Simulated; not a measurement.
# Al2GaCl2, r2SCAN: a self-consistent calculation at fixed positions

Program: an electronic-structure code (development build), plane waves with its own PAW datasets. The cell is a crystal's, with a point defect. It was generated, and needn't be a real material.

## Input

Lengths are in Å, energies in eV and positions fractional. Keys for the starting density, mixing and convergence are left out.

```yaml
crystal:
  lattice:
    - [3.898193, -0.037302, 0.043754]
    - [-0.037199, 3.824099, -0.06452]
    - [0.092706, -0.137082, 8.069195]
  atoms:
    - { symbol: Al, position: [0.99975, 0.489277, 0.078588] }
    - { symbol: Al, position: [0.522668, 0.963748, 0.944416] }
    - { symbol: Ga, position: [0.001704, 0.004752, 0.950269] }
    - { symbol: Cl, position: [0.974033, 0.978824, 0.29936] }
    - { symbol: Cl, position: [0.485957, 0.491297, 0.697723] }
kpoints:
  mp_grid: { grid: [5, 5, 3], shift: [0.5, 0.0, 0.0] }
magnetization:
  spin_polarized: false
scf:
  occupations: { method: fermi_dirac }
  lower_state_search: "off"
hamiltonian:
  pseudopotentials: { kind: paw }
  xc: r2scan
basis:
  ecutwfc: 500
```

## Result

- Free energy: -7035.1554 eV per cell, -1407.0311 eV per atom (its zero depends on the PAW datasets)
- Energy extrapolated to zero smearing: -7035.1374 eV per cell
- Valence electrons: 33
- k-points at the start of the run: 38
- Spin: not polarised

Electrons near each atom are the smooth valence density's integral over a sphere (radii in Å: Al 1.40, Ga 1.40, Cl 1.28). The spheres may overlap, only waves up to 11 Å⁻¹ are summed, and the values aren't ionic charges.

| Atom | Electrons |
|---|---|
| Al 1 | 2.38 |
| Al 2 | 3.01 |
| Ga 3 | 13.17 |
| Cl 4 | 6.15 |
| Cl 5 | 6.13 |

Long-wave Fourier components of the smooth valence density, as its integral over the cell times exp(-iG·r), in electrons:

| h k l | d, Å | Re | Im |
|---|---|---|---|
| 0 0 1 | 8.064 | 11.8 | 3.50 |
| 0 0 2 | 4.032 | 2.60 | 5.79 |
| 1 0 0 | 3.897 | 10.2 | 0.39 |
| 0 1 0 | 3.822 | 10.2 | 0.23 |
| 1 0 1 | 3.540 | 10.5 | -5.62 |
| 0 1 -1 | 3.499 | 8.78 | 4.24 |
| 1 0 -1 | 3.479 | 8.50 | 5.35 |
| 0 1 1 | 3.410 | 10.2 | -4.63 |
| 1 0 2 | 2.834 | 6.75 | 8.11 |
| 0 1 -2 | 2.821 | 7.46 | -9.68 |
| 1 0 -2 | 2.772 | 7.55 | -8.40 |
| 1 -1 0 | 2.755 | 14.2 | 0.48 |
| 0 1 2 | 2.729 | 6.81 | 8.50 |
| 1 1 0 | 2.704 | 13.8 | 0.90 |

This state isn't known to be the ground state.
